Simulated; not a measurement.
# Sc2Al2O2Os2, a composed functional: a self-consistent calculation at fixed positions

Program: an electronic-structure code (development build), plane waves with its own PAW datasets. The cell is a known structure type with other elements put in, at an estimated volume. It was generated, and needn't be a real material.

## Input

Lengths are in Å, energies in eV and positions fractional. Keys for the starting density, mixing and convergence are left out.

```yaml
crystal:
  lattice:
    - [1.714362, 2.969355, 0.0]
    - [-1.714362, 2.969355, 0.0]
    - [0.0, -1.97957, 10.558553]
  atoms:
    - { symbol: Sc, position: [0.0, 0.0, 0.0] }
    - { symbol: Sc, position: [0.5, 0.5, 0.5] }
    - { symbol: Al, position: [0.73919, 0.73919, 0.21757] }
    - { symbol: Al, position: [0.26081, 0.26081, 0.78243] }
    - { symbol: O, position: [0.19972, 0.19972, 0.59916] }
    - { symbol: O, position: [0.80028, 0.80028, 0.40084] }
    - { symbol: Os, position: [0.61816, 0.61816, 0.85448] }
    - { symbol: Os, position: [0.38184, 0.38184, 0.14552] }
kpoints:
  mp_grid: { grid: [4, 4, 1], shift: [0, 0, 0] }
magnetization:
  spin_polarized: false
scf:
  occupations: { method: fermi_dirac }
hamiltonian:
  pseudopotentials: { kind: paw }
  xc: { exchange: pbesol, correlation: pbesol, exx: { coeff: 0.143 } }
basis:
  ecutwfc: 420
```

## Result

The hybrid ran on the mesh above. Its free energy and density were then corrected to a 6×6×2 mesh, by adding the change that a PBEsol run showed between the two meshes.

- Free energy: -28949.8944 eV per cell, -3618.7368 eV per atom (its zero depends on the PAW datasets)
- Valence electrons: 72
- k-points at the start of the run: 7
- Spin: not polarised

Electrons near each atom are the smooth valence density's integral over a sphere (radii in Å: Sc 1.40, Al 1.40, O 0.95, Os 1.40). The spheres may overlap, only waves up to 11 Å⁻¹ are summed, and the values aren't ionic charges.

| Atom | Electrons |
|---|---|
| Sc 1 | 10.46 |
| Sc 2 | 9.52 |
| Al 3 | 4.08 |
| Al 4 | 4.08 |
| O 5 | 5.70 |
| O 6 | 5.70 |
| Os 7 | 15.80 |
| Os 8 | 15.80 |

Long-wave Fourier components of the smooth valence density, as its integral over the cell times exp(-iG·r), in electrons:

| h k l | d, Å | Re | Im |
|---|---|---|---|
| 0 0 1 | 10.559 | 10.2 | 0.00 |
| 0 0 2 | 5.279 | 11.1 | 0.00 |
| 0 0 3 | 3.519 | -17.8 | 0.00 |
| 0 1 0 | 2.956 | -10.6 | 0.00 |
| 1 0 0 | 2.956 | -10.6 | 0.00 |
| 1 1 -1 | 2.956 | -10.6 | 0.00 |
| 1 1 0 | 2.918 | 5.72 | 0.00 |
| 0 1 -1 | 2.918 | 5.73 | 0.00 |
| 1 0 -1 | 2.918 | 5.73 | 0.00 |
| 0 1 1 | 2.780 | -1.79 | 0.00 |
| 1 0 1 | 2.780 | -1.79 | 0.00 |
| 1 1 -2 | 2.780 | -1.79 | 0.00 |
| 0 1 -2 | 2.689 | 21.9 | 0.00 |
| 1 0 -2 | 2.689 | 21.9 | 0.00 |

This state isn't known to be the ground state.
